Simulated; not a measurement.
# Ag3O2, r2SCAN: a self-consistent calculation at fixed positions

Program: an electronic-structure code (development build), plane waves with its own PAW datasets. The cell is a known structure type with other elements put in, then strained and with its atoms displaced. It was generated, and needn't be a real material.

## Input

Lengths are in Å, energies in eV and positions fractional. Keys for the starting density, mixing and convergence are left out.

```yaml
crystal:
  lattice:
    - [-0.012782, 3.10597, 0.007841]
    - [4.559622, -0.019356, -0.116972]
    - [2.4005, 1.530407, -5.170755]
  atoms:
    - { symbol: Ag, position: [0.983234, 0.008461, 0.007955] }
    - { symbol: O, position: [0.359688, 0.862684, 0.277027] }
    - { symbol: O, position: [0.654026, 0.110713, 0.731247] }
    - { symbol: Ag, position: [0.351439, 0.35303, 0.274883] }
    - { symbol: Ag, position: [0.635631, 0.639894, 0.727088] }
kpoints:
  mp_grid: { grid: [6, 5, 4], shift: [0.0, 0.5, 0.0] }
magnetization:
  spin_polarized: false
scf:
  occupations: { method: cold, width: 0.0285 }
  lower_state_search: "off"
hamiltonian:
  pseudopotentials: { kind: paw }
  xc: r2scan
basis:
  ecutwfc: 500
```

## Result

- Free energy: -23943.8714 eV per cell, -4788.7743 eV per atom (its zero depends on the PAW datasets)
- Energy extrapolated to zero smearing: -23943.8711 eV per cell
- Valence electrons: 69
- k-points at the start of the run: 62
- Spin: not polarised

Electrons near each atom are the smooth valence density's integral over a sphere (radii in Å: Ag 1.40, O 0.95). The spheres may overlap, only waves up to 11 Å⁻¹ are summed, and the values aren't ionic charges.

| Atom | Electrons |
|---|---|
| Ag 1 | 18.37 |
| O 2 | 5.59 |
| O 3 | 5.58 |
| Ag 4 | 17.96 |
| Ag 5 | 17.97 |

Long-wave Fourier components of the smooth valence density, as its integral over the cell times exp(-iG·r), in electrons:

| h k l | d, Å | Re | Im |
|---|---|---|---|
| 0 0 1 | 5.111 | 9.75 | -0.73 |
| 0 1 1 | 4.241 | 0.43 | -1.54 |
| 0 1 0 | 4.085 | 3.53 | -0.61 |
| 1 0 0 | 2.976 | -8.63 | 0.89 |
| 1 0 1 | 2.968 | -10.7 | 0.54 |
| 0 1 2 | 2.797 | 24.1 | -1.86 |
| 0 1 -1 | 2.665 | 24.9 | -0.18 |
| 1 -1 0 | 2.576 | 25.6 | 3.16 |
| 1 1 1 | 2.556 | 25.3 | 1.16 |
| 0 0 2 | 2.556 | -17.7 | -0.45 |
| 1 -1 -1 | 2.331 | 9.11 | 1.82 |
| 1 1 2 | 2.309 | 9.62 | -0.59 |
| 1 0 -1 | 2.301 | 33.3 | 2.24 |
| 1 0 2 | 2.290 | 32.1 | -0.02 |

This state isn't known to be the ground state.
